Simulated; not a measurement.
# Sb2Ni2Sm, PBE: a self-consistent calculation at fixed positions

Program: an electronic-structure code (development build), plane waves with its own PAW datasets. The cell is strained, with displaced atoms. It was generated, and needn't be a real material.

## Input

Lengths are in Å, energies in eV and positions fractional. Keys for the starting density, mixing and convergence are left out.

```yaml
crystal:
  lattice:
    - [-0.222999, 4.085461, 0.122807]
    - [4.08279, -0.222999, 0.016855]
    - [1.910497, 1.789892, -4.923291]
  atoms:
    - { symbol: Sb, position: [0.357471, 0.361908, 0.22809] }
    - { symbol: Sb, position: [0.664295, 0.650899, 0.700348] }
    - { symbol: Ni, position: [0.785331, 0.174044, 0.541138] }
    - { symbol: Ni, position: [0.214386, 0.760501, 0.484508] }
    - { symbol: Sm, position: [0.945806, 0.003842, 0.982338] }
kpoints:
  mp_grid: { grid: [5, 5, 4], shift: [0.5, 0.0, 0.5] }
magnetization:
  spin_polarized: false
scf:
  occupations: { method: fermi_dirac }
  lower_state_search: "off"
hamiltonian:
  pseudopotentials: { kind: paw }
  xc: pbe
basis:
  ecutwfc: 420
```

## Result

- Free energy: -32887.2672 eV per cell, -6577.4534 eV per atom (its zero depends on the PAW datasets)
- Energy extrapolated to zero smearing: -32886.8892 eV per cell
- Valence electrons: 82
- k-points at the start of the run: 50
- Spin: not polarised

Electrons near each atom are the smooth valence density's integral over a sphere (radii in Å: Sb 1.40, Ni 1.38, Sm 1.40). The spheres may overlap, only waves up to 11 Å⁻¹ are summed, and the values aren't ionic charges.

| Atom | Electrons |
|---|---|
| Sb 1 | 13.58 |
| Sb 2 | 14.22 |
| Ni 3 | 18.71 |
| Ni 4 | 18.41 |
| Sm 5 | 13.96 |

Long-wave Fourier components of the smooth valence density, as its integral over the cell times exp(-iG·r), in electrons:

| h k l | d, Å | Re | Im |
|---|---|---|---|
| 0 0 1 | 4.986 | -21.4 | 3.49 |
| 1 0 0 | 3.842 | 4.70 | 4.43 |
| 0 1 0 | 3.781 | 5.58 | 1.92 |
| 0 1 1 | 3.747 | -7.37 | -2.23 |
| 1 0 1 | 3.687 | -18.0 | 3.02 |
| 1 -1 0 | 3.044 | 2.46 | 7.61 |
| 1 1 1 | 2.728 | -2.75 | 1.80 |
| 1 0 -1 | 2.651 | 19.5 | -2.37 |
| 1 -1 -1 | 2.639 | 29.2 | -0.54 |
| 0 1 -1 | 2.590 | 9.33 | -7.56 |
| 1 -1 1 | 2.559 | 24.8 | -2.32 |
| 0 1 2 | 2.557 | 15.5 | 5.87 |
| 1 0 2 | 2.501 | 29.2 | 5.52 |
| 0 0 2 | 2.493 | 16.2 | -8.70 |

This state isn't known to be the ground state.
